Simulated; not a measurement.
# Zn2Tb2, PBE +U: a self-consistent calculation at fixed positions

Program: an electronic-structure code (development build), plane waves with its own PAW datasets. The cell matches entry 1541249 of the Crystallography Open Database, at 0.982 times its volume per atom.

## Input

Lengths are in Å, energies in eV and positions fractional. Keys for the starting density, mixing and convergence are left out.

```yaml
crystal:
  lattice:
    - [3.54883821, 0.0, 0.0]
    - [0.0, 3.54883821, 0.0]
    - [0.0, 0.0, 7.09767642]
  atoms:
    - { symbol: Zn, position: [0.5, 0.5, 0.25] }
    - { symbol: Zn, position: [0.5, 0.5, 0.75] }
    - { symbol: Tb, position: [0.0, 0.0, 0.0] }
    - { symbol: Tb, position: [0.0, 0.0, 0.5] }
kpoints:
  mp_grid: { grid: [5, 5, 3], shift: [0.0, 0.0, 0.5] }
magnetization:
  spin_polarized: true
scf:
  occupations: { method: methfessel_paxton, width: 0.0796 }
hamiltonian:
  pseudopotentials: { kind: paw }
  xc: pbe
  hubbard:
    projectors: all-electron-ortho-atomic
    sites: [{ species: Tb, l: f, u_eff: 6.48 }]
basis:
  ecutwfc: 420
```

## Result

- Free energy: -26526.1987 eV per cell, -6631.5497 eV per atom (its zero depends on the PAW datasets)
- Energy extrapolated to zero smearing: -26526.1984 eV per cell
- Valence electrons: 62
- k-points at the start of the run: 12
- Spin: collinear
- Total spin moment of the cell: about 13.4 μB

Electrons near each atom are the smooth valence density's integral over a sphere (radii in Å: Zn 1.40, Tb 1.40). The spheres may overlap, only waves up to 11 Å⁻¹ are summed, and the values aren't ionic charges. The spin moments are the program's own, from other spheres that don't overlap.

| Atom | Electrons | Spin moment, μB |
|---|---|---|
| Zn 1 | 11.29 | 0.06 |
| Zn 2 | 11.29 | 0.06 |
| Tb 3 | 16.80 | 6.29 |
| Tb 4 | 16.80 | 6.29 |

Long-wave Fourier components of the smooth valence density, as its integral over the cell times exp(-iG·r), in electrons:

| h k l | d, Å | Re | Im |
|---|---|---|---|
| 0 0 2 | 3.549 | 7.38 | 0.00 |
| 0 1 0 | 3.549 | 7.35 | 0.00 |
| 1 0 0 | 3.549 | 7.35 | 0.00 |
| 0 1 2 | 2.509 | 34.6 | 0.00 |
| 0 1 -2 | 2.509 | 34.6 | 0.00 |
| 1 0 2 | 2.509 | 34.6 | 0.00 |
| 1 0 -2 | 2.509 | 34.6 | 0.00 |
| 1 1 0 | 2.509 | 34.6 | 0.00 |
| 1 -1 0 | 2.509 | 34.6 | 0.00 |
| 1 1 2 | 2.049 | 2.90 | 0.00 |
| 1 1 -2 | 2.049 | 2.90 | 0.00 |
| 1 -1 2 | 2.049 | 2.90 | 0.00 |
| 1 -1 -2 | 2.049 | 2.90 | 0.00 |
| 0 0 4 | 1.774 | 24.1 | 0.00 |

This state isn't known to be the ground state. An open f shell has many self-consistent states, and a run often ends in a higher one.
